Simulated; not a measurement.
# Pd4Dy4, r2SCAN: a self-consistent calculation at fixed positions

Program: an electronic-structure code (development build), plane waves with its own PAW datasets. The cell is a known structure type with other elements put in, then strained and with its atoms displaced. It was generated, and needn't be a real material.

## Input

Lengths are in Å, energies in eV and positions fractional. Keys for the starting density, mixing and convergence are left out.

```yaml
crystal:
  lattice:
    - [7.176465, 0.113833, 0.091247]
    - [0.067522, 4.242947, -0.125816]
    - [0.070609, -0.164134, 5.446008]
  atoms:
    - { symbol: Pd, position: [0.076766, 0.302235, 0.597314] }
    - { symbol: Pd, position: [0.468615, 0.718321, 0.071389] }
    - { symbol: Pd, position: [0.564565, 0.249898, 0.900917] }
    - { symbol: Pd, position: [0.963755, 0.729998, 0.395182] }
    - { symbol: Dy, position: [0.152759, 0.275677, 0.142618] }
    - { symbol: Dy, position: [0.338822, 0.715825, 0.621647] }
    - { symbol: Dy, position: [0.700578, 0.235263, 0.336244] }
    - { symbol: Dy, position: [0.795386, 0.791306, 0.871517] }
kpoints:
  mp_grid: { grid: [3, 4, 4], shift: [0.5, 0.0, 0.0] }
magnetization:
  spin_polarized: false
scf:
  occupations: { method: fermi_dirac }
  lower_state_search: standard
hamiltonian:
  pseudopotentials: { kind: paw }
  xc: r2scan
basis:
  ecutwfc: 500
```

## Result

- Free energy: -70399.4425 eV per cell, -8799.9303 eV per atom (its zero depends on the PAW datasets)
- Energy extrapolated to zero smearing: -70398.8211 eV per cell
- Valence electrons: 152
- k-points at the start of the run: 26
- Spin: not polarised

Electrons near each atom are the smooth valence density's integral over a sphere (radii in Å: Pd 1.40, Dy 1.40). The spheres may overlap, only waves up to 11 Å⁻¹ are summed, and the values aren't ionic charges.

| Atom | Electrons |
|---|---|
| Pd 1 | 17.75 |
| Pd 2 | 17.85 |
| Pd 3 | 17.90 |
| Pd 4 | 17.74 |
| Dy 5 | 18.03 |
| Dy 6 | 17.99 |
| Dy 7 | 18.01 |
| Dy 8 | 18.12 |

Long-wave Fourier components of the smooth valence density, as the integral over the cell of the density times exp(-iG·r), in electrons:

| h k l | d, Å | Re | Im |
|---|---|---|---|
| 1 0 0 | 7.172 | -0.28 | 3.80 |
| 0 0 1 | 5.437 | 2.96 | -2.06 |
| 1 0 1 | 4.391 | -26.2 | 0.96 |
| 1 0 -1 | 4.277 | -30.7 | 17.6 |
| 0 1 0 | 4.236 | -9.65 | -0.21 |
| 1 1 0 | 3.701 | -2.46 | 5.31 |
| 1 -1 0 | 3.595 | -1.53 | 17.3 |
| 2 0 0 | 3.586 | 6.13 | -10.8 |
| 0 1 -1 | 3.444 | 18.5 | -1.96 |
| 0 1 1 | 3.248 | -8.35 | -0.24 |
| 1 1 -1 | 3.116 | -9.99 | 0.87 |
| 1 -1 1 | 3.093 | 17.7 | 5.89 |
| 2 0 1 | 3.031 | -11.0 | -8.19 |
| 1 1 1 | 3.006 | -12.7 | -3.73 |

This state isn't known to be the ground state. Spin polarisation was switched off, and a magnetic state may lie much lower.
